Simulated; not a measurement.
# C3Sc, r2SCAN: a self-consistent calculation at fixed positions

Program: an electronic-structure code (development build), plane waves with its own PAW datasets. The cell is a known structure type with other elements put in, then strained and with its atoms displaced. It was generated, and needn't be a real material.

## Input

Lengths are in Å, energies in eV and positions fractional. Keys for the starting density, mixing and convergence are left out.

```yaml
crystal:
  lattice:
    - [3.421327, 0.011286, 0.010361]
    - [0.011286, 3.39039, -0.01122]
    - [0.010361, -0.01122, 3.393483]
  atoms:
    - { symbol: C, position: [0.005293, 0.487218, 0.499673] }
    - { symbol: C, position: [0.521095, 0.972254, 0.469924] }
    - { symbol: C, position: [0.50977, 0.481566, 0.008409] }
    - { symbol: Sc, position: [0.024892, 0.019276, 0.002591] }
kpoints:
  mp_grid: { grid: [5, 5, 5], shift: [0.0, 0.5, 0.0] }
magnetization:
  spin_polarized: false
scf:
  occupations: { method: fermi_dirac }
  lower_state_search: "off"
hamiltonian:
  pseudopotentials: { kind: paw }
  xc: r2scan
basis:
  ecutwfc: 500
```

## Result

- Free energy: -2887.5901 eV per cell, -721.8975 eV per atom (its zero depends on the PAW datasets)
- Energy extrapolated to zero smearing: -2887.5616 eV per cell
- Valence electrons: 23
- k-points at the start of the run: 63
- Spin: not polarised

Electrons near each atom are the smooth valence density's integral over a sphere (radii in Å: C 1.06, Sc 1.40). The spheres may overlap, only waves up to 11 Å⁻¹ are summed, and the values aren't ionic charges.

| Atom | Electrons |
|---|---|
| C 1 | 3.36 |
| C 2 | 3.36 |
| C 3 | 3.36 |
| Sc 4 | 10.01 |

Long-wave Fourier components of the smooth valence density, as its integral over the cell times exp(-iG·r), in electrons:

| h k l | d, Å | Re | Im |
|---|---|---|---|
| 1 0 0 | 3.421 | 4.47 | -0.71 |
| 0 0 1 | 3.393 | 4.54 | -0.72 |
| 0 1 0 | 3.390 | 4.42 | -0.95 |
| 1 0 1 | 2.417 | 3.36 | -0.56 |
| 1 1 0 | 2.416 | 3.20 | -1.46 |
| 0 1 -1 | 2.406 | 3.38 | -0.65 |
| 1 0 -1 | 2.402 | 3.27 | -1.12 |
| 1 -1 0 | 2.400 | 3.43 | 0.23 |
| 0 1 1 | 2.390 | 3.40 | -1.27 |
| 1 1 -1 | 1.969 | 6.96 | -1.00 |
| 1 -1 1 | 1.968 | 7.07 | -0.69 |
| 1 1 1 | 1.968 | 6.91 | -0.82 |
| 1 -1 -1 | 1.951 | 6.83 | -0.83 |
| 2 0 0 | 1.711 | 4.94 | -1.23 |

This state isn't known to be the ground state.
